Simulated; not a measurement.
# Li4S2O8, r2SCAN: a self-consistent calculation at fixed positions

Program: an electronic-structure code (development build), plane waves with its own PAW datasets. The cell is strained, with displaced atoms. It was generated, and needn't be a real material.

## Input

Lengths are in Å, energies in eV and positions fractional. Keys for the starting density, mixing and convergence are left out.

```yaml
crystal:
  lattice:
    - [2.665557, 3.994375, 0.137351]
    - [2.745367, -4.048155, -0.146153]
    - [0.009928, -0.215486, -5.956419]
  atoms:
    - { symbol: Li, position: [0.512289, 0.486353, 0.995352] }
    - { symbol: Li, position: [0.501203, 0.537982, 0.512058] }
    - { symbol: Li, position: [0.212776, 0.823643, 0.755915] }
    - { symbol: Li, position: [0.802732, 0.191024, 0.242991] }
    - { symbol: S, position: [0.84862, 0.155003, 0.739232] }
    - { symbol: S, position: [0.168975, 0.87345, 0.25776] }
    - { symbol: O, position: [0.217914, 0.791546, 0.46887] }
    - { symbol: O, position: [0.728567, 0.248372, 0.941913] }
    - { symbol: O, position: [0.765543, 0.248169, 0.549588] }
    - { symbol: O, position: [0.231101, 0.771867, 0.053596] }
    - { symbol: O, position: [0.682718, 0.815916, 0.746991] }
    - { symbol: O, position: [0.253667, 0.193622, 0.24382] }
    - { symbol: O, position: [0.822669, 0.701281, 0.234384] }
    - { symbol: O, position: [0.201748, 0.272855, 0.729297] }
kpoints:
  mp_grid: { grid: [4, 4, 3], shift: [0.5, 0.5, 0.0] }
magnetization:
  spin_polarized: false
scf:
  occupations: { method: fermi_dirac, width: 0.0197 }
  lower_state_search: "off"
hamiltonian:
  pseudopotentials: { kind: paw }
  xc: r2scan
basis:
  ecutwfc: 500
```

## Result

- Free energy: -7183.8217 eV per cell, -513.1301 eV per atom (its zero depends on the PAW datasets)
- Energy extrapolated to zero smearing: -7183.8217 eV per cell
- Valence electrons: 72
- k-points at the start of the run: 24
- Spin: not polarised

Electrons near each atom are the smooth valence density's integral over a sphere (radii in Å: Li 1.40, S 1.32, O 0.95). The spheres may overlap, only waves up to 11 Å⁻¹ are summed, and the values aren't ionic charges.

| Atom | Electrons |
|---|---|
| Li 1 | 3.49 |
| Li 2 | 3.21 |
| Li 3 | 4.01 |
| Li 4 | 3.47 |
| S 5 | 10.29 |
| S 6 | 11.04 |
| O 7 | 6.25 |
| O 8 | 5.95 |
| O 9 | 6.32 |
| O 10 | 6.08 |
| O 11 | 5.93 |
| O 12 | 6.02 |
| O 13 | 5.93 |
| O 14 | 5.87 |

Long-wave Fourier components of the smooth valence density, as the integral over the cell of the density times exp(-iG·r), in electrons:

| h k l | d, Å | Re | Im |
|---|---|---|---|
| 0 0 1 | 5.945 | -0.58 | 0.99 |
| 0 1 0 | 4.528 | 5.92 | -0.63 |
| 1 0 0 | 4.446 | 3.83 | -0.69 |
| 1 -1 0 | 4.013 | -4.28 | -3.09 |
| 0 1 1 | 3.677 | 6.31 | 0.50 |
| 1 0 -1 | 3.626 | 5.60 | 4.26 |
| 0 1 -1 | 3.531 | -7.77 | 0.03 |
| 1 0 1 | 3.498 | -8.55 | -2.39 |
| 1 -1 -1 | 3.442 | 14.2 | -0.39 |
| 1 -1 1 | 3.221 | -13.7 | -2.83 |
| 0 0 2 | 2.973 | -7.13 | -3.60 |
| 1 1 0 | 2.705 | 10.6 | -2.92 |
| 0 1 2 | 2.534 | -6.11 | 1.44 |
| 1 0 -2 | 2.515 | -5.01 | 1.31 |

This state isn't known to be the ground state.
